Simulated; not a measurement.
# HfAg2Sn2, a composed functional: a self-consistent calculation at fixed positions

Program: an electronic-structure code (development build), plane waves with its own PAW datasets. The cell is a crystal's, with a point defect. It was generated, and needn't be a real material.

## Input

Lengths are in Å, energies in eV and positions fractional. Keys for the starting density, mixing and convergence are left out.

```yaml
crystal:
  lattice:
    - [0.037906, 4.577595, -0.0164]
    - [4.614683, 0.037906, 0.035352]
    - [2.284584, 2.3271, -5.340046]
  atoms:
    - { symbol: Hf, position: [0.974482, 0.012876, 0.018398] }
    - { symbol: Ag, position: [0.747817, 0.212853, 0.51489] }
    - { symbol: Ag, position: [0.215221, 0.712779, 0.52121] }
    - { symbol: Sn, position: [0.323038, 0.360082, 0.289912] }
    - { symbol: Sn, position: [0.63196, 0.613006, 0.748229] }
kpoints:
  mp_grid: { grid: [3, 3, 2], shift: [0, 0, 0] }
magnetization:
  spin_polarized: false
scf:
  occupations: { method: fermi_dirac }
hamiltonian:
  pseudopotentials: { kind: paw }
  xc:
    exchange: pbe
    correlation: pbe
    exx: { coeff: 0.384, omega: 0.196 }
basis:
  ecutwfc: 420
```

## Result

The hybrid ran on the mesh above. Its free energy and density were then corrected to a 4×4×4 mesh, by adding the change that a PBE run showed between the two meshes.

- Free energy: -42971.3969 eV per cell, -8594.2794 eV per atom (its zero depends on the PAW datasets)
- Valence electrons: 92
- k-points at the start of the run: 10
- Spin: not polarised

Electrons near each atom are the smooth valence density's integral over a sphere (radii in Å: Hf 1.40, Ag 1.40, Sn 1.40). The spheres may overlap, only waves up to 11 Å⁻¹ are summed, and the values aren't ionic charges.

| Atom | Electrons |
|---|---|
| Hf 1 | 23.42 |
| Ag 2 | 18.38 |
| Ag 3 | 18.39 |
| Sn 4 | 12.46 |
| Sn 5 | 12.44 |

Long-wave Fourier components of the smooth valence density, as its integral over the cell times exp(-iG·r), in electrons:

| h k l | d, Å | Re | Im |
|---|---|---|---|
| 0 0 1 | 5.349 | -13.7 | 1.52 |
| 0 1 0 | 4.261 | 6.02 | -2.94 |
| 1 0 1 | 4.219 | 2.57 | 0.59 |
| 0 1 1 | 4.213 | 6.78 | -3.67 |
| 1 0 0 | 4.197 | 11.8 | 2.00 |
| 1 1 1 | 3.277 | 9.44 | -5.13 |
| 1 -1 0 | 3.223 | 8.08 | 8.41 |
| 0 1 -1 | 2.843 | 29.1 | 3.24 |
| 1 0 2 | 2.823 | 29.5 | -2.48 |
| 1 0 -1 | 2.803 | 26.1 | 7.32 |
| 1 1 0 | 2.801 | 35.9 | 8.81 |
| 0 1 2 | 2.800 | 29.5 | -7.08 |
| 1 1 2 | 2.787 | 38.7 | 0.48 |
| 1 -1 1 | 2.780 | 39.9 | -3.45 |

This state isn't known to be the ground state.
